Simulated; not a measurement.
# SnH6K2O6, a composed functional: a self-consistent calculation at fixed positions

Program: an electronic-structure code (development build), plane waves with its own PAW datasets. The cell comes from a database entry, at a slightly scaled volume.

## Input

Lengths are in Å, energies in eV and positions fractional. Keys for the starting density, mixing and convergence are left out.

```yaml
crystal:
  lattice:
    - [3.261418, 1.882976, 4.259139]
    - [-3.261418, 1.882976, 4.259139]
    - [0.0, -3.765963, 4.259139]
  atoms:
    - { symbol: Sn, position: [0.0, 0.0, 0.0] }
    - { symbol: H, position: [0.23731, 0.359005, 0.797866] }
    - { symbol: H, position: [0.797866, 0.23731, 0.359005] }
    - { symbol: H, position: [0.359005, 0.797866, 0.23731] }
    - { symbol: H, position: [0.76269, 0.640995, 0.202134] }
    - { symbol: H, position: [0.202134, 0.76269, 0.640995] }
    - { symbol: H, position: [0.640995, 0.202134, 0.76269] }
    - { symbol: K, position: [0.28715, 0.28715, 0.28715] }
    - { symbol: K, position: [0.71285, 0.71285, 0.71285] }
    - { symbol: O, position: [0.296, 0.1778, 0.7986] }
    - { symbol: O, position: [0.7986, 0.296, 0.1778] }
    - { symbol: O, position: [0.1778, 0.7986, 0.296] }
    - { symbol: O, position: [0.704, 0.8222, 0.2014] }
    - { symbol: O, position: [0.2014, 0.704, 0.8222] }
    - { symbol: O, position: [0.8222, 0.2014, 0.704] }
kpoints:
  mp_grid: { grid: [4, 4, 4], shift: [0.0, 0.0, 0.0] }
magnetization:
  spin_polarized: false
scf:
  occupations: { method: cold, width: 0.2988 }
  lower_state_search: "off"
hamiltonian:
  pseudopotentials: { kind: paw }
  xc: { exchange: { b88: 0.38, rpw86: 0.62 }, correlation: pbe }
basis:
  ecutwfc: 420
```

## Result

- Free energy: -12693.1849 eV per cell, -846.2123 eV per atom (its zero depends on the PAW datasets)
- Energy extrapolated to zero smearing: -12693.1849 eV per cell
- Valence electrons: 74
- k-points at the start of the run: 14
- Spin: not polarised

Electrons near each atom are the smooth valence density's integral over a sphere (radii in Å: Sn 1.40, H 0.66, K 1.40, O 0.95). The spheres may overlap, only waves up to 11 Å⁻¹ are summed, and the values aren't ionic charges.

| Atom | Electrons |
|---|---|
| Sn 1 | 12.79 |
| H 2 | 1.06 |
| H 3 | 1.06 |
| H 4 | 1.06 |
| H 5 | 1.06 |
| H 6 | 1.06 |
| H 7 | 1.06 |
| K 8 | 7.86 |
| K 9 | 7.86 |
| O 10 | 5.87 |
| O 11 | 5.87 |
| O 12 | 5.87 |
| O 13 | 5.87 |
| O 14 | 5.87 |
| O 15 | 5.87 |

Long-wave Fourier components of the smooth valence density, as its integral over the cell times exp(-iG·r), in electrons:

| h k l | d, Å | Re | Im |
|---|---|---|---|
| 0 1 0 | 5.167 | 12.5 | 0.00 |
| 1 0 0 | 5.167 | 12.5 | 0.00 |
| 0 0 1 | 5.167 | 12.5 | 0.00 |
| 1 1 1 | 4.259 | 10.8 | 0.00 |
| 1 1 0 | 4.232 | 8.31 | 0.00 |
| 0 1 1 | 4.232 | 8.31 | 0.00 |
| 1 0 1 | 4.232 | 8.31 | 0.00 |
| 0 1 -1 | 3.261 | 8.76 | 0.00 |
| 1 0 -1 | 3.261 | 8.76 | 0.00 |
| 1 -1 0 | 3.261 | 8.76 | 0.00 |
| 1 2 1 | 2.781 | 4.40 | 0.00 |
| 2 1 1 | 2.781 | 4.40 | 0.00 |
| 1 1 2 | 2.781 | 4.40 | 0.00 |
| 1 1 -1 | 2.758 | 5.95 | 0.00 |

This state isn't known to be the ground state.
